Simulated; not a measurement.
# IrZr, PBE: a self-consistent calculation at fixed positions

Program: an electronic-structure code (development build), plane waves with its own PAW datasets. The cell is a known structure type with other elements put in, then strained and with its atoms displaced. It was generated, and needn't be a real material.

## Input

Lengths are in Å, energies in eV and positions fractional. Keys for the starting density, mixing and convergence are left out.

```yaml
crystal:
  lattice:
    - [3.22765, 0.010922, 0.010055]
    - [0.010922, 3.277432, 0.023526]
    - [0.010055, 0.023526, 3.226425]
  atoms:
    - { symbol: Ir, position: [0.472599, 0.487582, 0.475962] }
    - { symbol: Zr, position: [0.067976, 0.931027, 0.022253] }
kpoints:
  mp_grid: { grid: [6, 6, 6], shift: [0.0, 0.5, 0.5] }
magnetization:
  spin_polarized: false
scf:
  occupations: { method: fermi_dirac }
  lower_state_search: "off"
hamiltonian:
  pseudopotentials: { kind: paw }
  xc: pbe
basis:
  ecutwfc: 420
```

## Result

- Free energy: -16120.1053 eV per cell, -8060.0526 eV per atom (its zero depends on the PAW datasets)
- Energy extrapolated to zero smearing: -16120.0683 eV per cell
- Valence electrons: 29
- k-points at the start of the run: 108
- Spin: not polarised

Electrons near each atom are the smooth valence density's integral over a sphere (radii in Å: Ir 1.40, Zr 1.40). The spheres may overlap, only waves up to 11 Å⁻¹ are summed, and the values aren't ionic charges.

| Atom | Electrons |
|---|---|
| Ir 1 | 16.25 |
| Zr 2 | 10.45 |

Long-wave Fourier components of the smooth valence density, as its integral over the cell times exp(-iG·r), in electrons:

| h k l | d, Å | Re | Im |
|---|---|---|---|
| 0 1 0 | 3.277 | -4.88 | 1.96 |
| 1 0 0 | 3.228 | -4.66 | -4.59 |
| 0 0 1 | 3.226 | -4.21 | -2.56 |
| 0 1 1 | 2.316 | 11.0 | 2.84 |
| 1 1 0 | 2.307 | 11.1 | 1.81 |
| 1 -1 0 | 2.292 | 9.70 | -2.36 |
| 1 0 1 | 2.289 | 10.1 | 0.12 |
| 0 1 -1 | 2.283 | 10.4 | 1.63 |
| 1 0 -1 | 2.275 | 10.9 | -0.98 |
| 1 1 1 | 1.890 | -1.83 | -2.32 |
| 1 -1 -1 | 1.873 | -2.84 | -1.53 |
| 1 1 -1 | 1.864 | -2.15 | -0.09 |
| 1 -1 1 | 1.863 | -3.22 | -3.46 |
| 0 2 0 | 1.639 | 4.83 | 1.98 |

This state isn't known to be the ground state.
